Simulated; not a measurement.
# TiLi7Cl8, PBE +U: a self-consistent calculation at fixed positions

Program: an electronic-structure code (development build), plane waves with its own PAW datasets. The cell is a crystal's, with a point defect. It was generated, and needn't be a real material.

## Input

Lengths are in Å, energies in eV and positions fractional. Keys for the starting density, mixing and convergence are left out.

```yaml
crystal:
  lattice:
    - [0.0, 5.1691666, 5.1691666]
    - [5.1691666, 0.0, 5.1691666]
    - [5.1691666, 5.1691666, 0.0]
  atoms:
    - { symbol: Ti, position: [0.0, 0.0, 0.0], spin: 2.0 }
    - { symbol: Li, position: [0.0, 0.0, 0.5] }
    - { symbol: Li, position: [0.0, 0.5, 0.0] }
    - { symbol: Li, position: [0.0, 0.5, 0.5] }
    - { symbol: Li, position: [0.5, 0.0, 0.0] }
    - { symbol: Li, position: [0.5, 0.0, 0.5] }
    - { symbol: Li, position: [0.5, 0.5, 0.0] }
    - { symbol: Li, position: [0.5, 0.5, 0.5] }
    - { symbol: Cl, position: [0.25, 0.25, 0.25] }
    - { symbol: Cl, position: [0.25950886, 0.25950886, 0.74049114] }
    - { symbol: Cl, position: [0.25950886, 0.74049114, 0.25950886] }
    - { symbol: Cl, position: [0.25950886, 0.74049114, 0.74049114] }
    - { symbol: Cl, position: [0.74049114, 0.25950886, 0.25950886] }
    - { symbol: Cl, position: [0.74049114, 0.25950886, 0.74049114] }
    - { symbol: Cl, position: [0.74049114, 0.74049114, 0.25950886] }
    - { symbol: Cl, position: [0.75, 0.75, 0.75] }
kpoints:
  mp_grid: { grid: [3, 3, 3], shift: [0.0, 0.0, 0.0] }
magnetization:
  spin_polarized: true
scf:
  occupations: { method: fermi_dirac }
hamiltonian:
  pseudopotentials: { kind: paw }
  xc: pbe
  hubbard:
    projectors: all-electron-ortho-atomic
    sites: [{ species: Ti, l: d, u_eff: 4.49 }]
basis:
  ecutwfc: 420
total_charge: 1
```

## Result

- Free energy: -12599.5045 eV per cell, -787.4690 eV per atom (its zero depends on the PAW datasets)
- Energy extrapolated to zero smearing: -12599.5045 eV per cell
- Valence electrons: 88
- k-points at the start of the run: 14 (the crystal's symmetry wasn't imposed)
- Spin: collinear
- Total spin moment of the cell: about 2.0 μB

Electrons near each atom are the smooth valence density's integral over a sphere (radii in Å: Ti 1.40, Li 1.40, Cl 1.28). The spheres may overlap, only waves up to 11 Å⁻¹ are summed, and the values aren't ionic charges. The spin moments are the program's own, from other spheres that don't overlap.

| Atom | Electrons | Spin moment, μB |
|---|---|---|
| Ti 1 | 10.44 | 1.65 |
| Li 2 | 2.59 | 0.00 |
| Li 3 | 2.59 | 0.00 |
| Li 4 | 2.59 | 0.00 |
| Li 5 | 2.59 | 0.00 |
| Li 6 | 2.59 | 0.00 |
| Li 7 | 2.59 | 0.00 |
| Li 8 | 2.77 | 0.00 |
| Cl 9 | 6.24 | 0.00 |
| Cl 10 | 6.26 | 0.00 |
| Cl 11 | 6.26 | 0.00 |
| Cl 12 | 6.26 | 0.00 |
| Cl 13 | 6.26 | 0.00 |
| Cl 14 | 6.26 | 0.00 |
| Cl 15 | 6.26 | 0.00 |
| Cl 16 | 6.24 | 0.00 |

Eigenvalues of the Hubbard occupation matrices (spin up; spin down):

- Ti 1 3d: 0.03 0.10 0.10 0.99 0.99; 0.02 0.02 0.03 0.09 0.09

Long-wave Fourier components of the smooth valence density, as its integral over the cell times exp(-iG·r), in electrons:

| h k l | d, Å | Re | Im |
|---|---|---|---|
| 0 0 1 | 5.969 | 5.54 | 0.00 |
| 0 1 0 | 5.969 | 5.56 | 0.00 |
| 1 0 0 | 5.969 | 5.54 | 0.00 |
| 1 1 1 | 5.969 | 5.54 | 0.00 |
| 0 1 1 | 5.169 | 7.29 | 0.00 |
| 1 0 1 | 5.169 | 7.29 | 0.00 |
| 1 1 0 | 5.169 | 7.29 | 0.00 |
| 0 1 -1 | 3.655 | 6.45 | 0.00 |
| 1 0 -1 | 3.655 | 6.37 | 0.00 |
| 1 1 2 | 3.655 | 6.37 | 0.00 |
| 1 2 1 | 3.655 | 6.45 | 0.00 |
| 1 -1 0 | 3.655 | 6.45 | 0.00 |
| 2 1 1 | 3.655 | 6.37 | 0.00 |
| 0 1 2 | 3.117 | 6.01 | 0.00 |

This state isn't known to be the ground state.
